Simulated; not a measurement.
# Si2N2, PBE: a self-consistent calculation at fixed positions

Program: an electronic-structure code (development build), plane waves with its own PAW datasets. The cell is a known structure type with other elements put in, then strained and with its atoms displaced. It was generated, and needn't be a real material.

## Input

Lengths are in Å, energies in eV and positions fractional. Keys for the starting density, mixing and convergence are left out.

```yaml
crystal:
  lattice:
    - [1.470251, 2.514675, -0.001513]
    - [-2.908804, -0.018307, -0.006463]
    - [0.017192, -0.014572, 7.663577]
  atoms:
    - { symbol: Si, position: [0.724887, 0.405814, 0.258574] }
    - { symbol: Si, position: [0.303251, 0.690126, 0.76295] }
    - { symbol: "N", position: [0.632556, 0.291158, 0.763291] }
    - { symbol: "N", position: [0.289367, 0.649148, 0.256203] }
kpoints:
  mp_grid: { grid: [7, 7, 3], shift: [0.5, 0.5, 0.0] }
magnetization:
  spin_polarized: false
scf:
  occupations: { method: fermi_dirac }
  lower_state_search: "off"
hamiltonian:
  pseudopotentials: { kind: paw }
  xc: pbe
basis:
  ecutwfc: 420
```

## Result

- Free energy: -2035.2785 eV per cell, -508.8196 eV per atom (its zero depends on the PAW datasets)
- Energy extrapolated to zero smearing: -2035.2341 eV per cell
- Valence electrons: 18
- k-points at the start of the run: 74
- Spin: not polarised

Electrons near each atom are the smooth valence density's integral over a sphere (radii in Å: Si 1.40, N 1.02). The spheres may overlap, only waves up to 11 Å⁻¹ are summed, and the values aren't ionic charges.

| Atom | Electrons |
|---|---|
| Si 1 | 5.70 |
| Si 2 | 5.57 |
| N 3 | 5.43 |
| N 4 | 5.46 |

Long-wave Fourier components of the smooth valence density, as its integral over the cell times exp(-iG·r), in electrons:

| h k l | d, Å | Re | Im |
|---|---|---|---|
| 0 0 1 | 7.663 | 0.29 | -0.03 |
| 0 0 2 | 3.832 | -11.0 | 1.41 |
| 0 0 3 | 2.554 | -0.44 | 0.12 |
| 1 -1 0 | 2.529 | -4.38 | -0.35 |
| 1 0 0 | 2.505 | -2.96 | -0.69 |
| 0 1 0 | 2.502 | -3.24 | -0.25 |
| 1 -1 1 | 2.403 | 3.87 | -0.14 |
| 1 -1 -1 | 2.401 | -4.03 | -0.34 |
| 1 0 -1 | 2.384 | 3.93 | 1.64 |
| 0 1 -1 | 2.382 | -4.41 | -1.56 |
| 1 0 1 | 2.379 | -4.22 | -1.18 |
| 0 1 1 | 2.374 | 4.45 | 1.01 |
| 1 -1 2 | 2.113 | 3.33 | -0.21 |
| 1 -1 -2 | 2.109 | 2.94 | 0.56 |

This state isn't known to be the ground state.
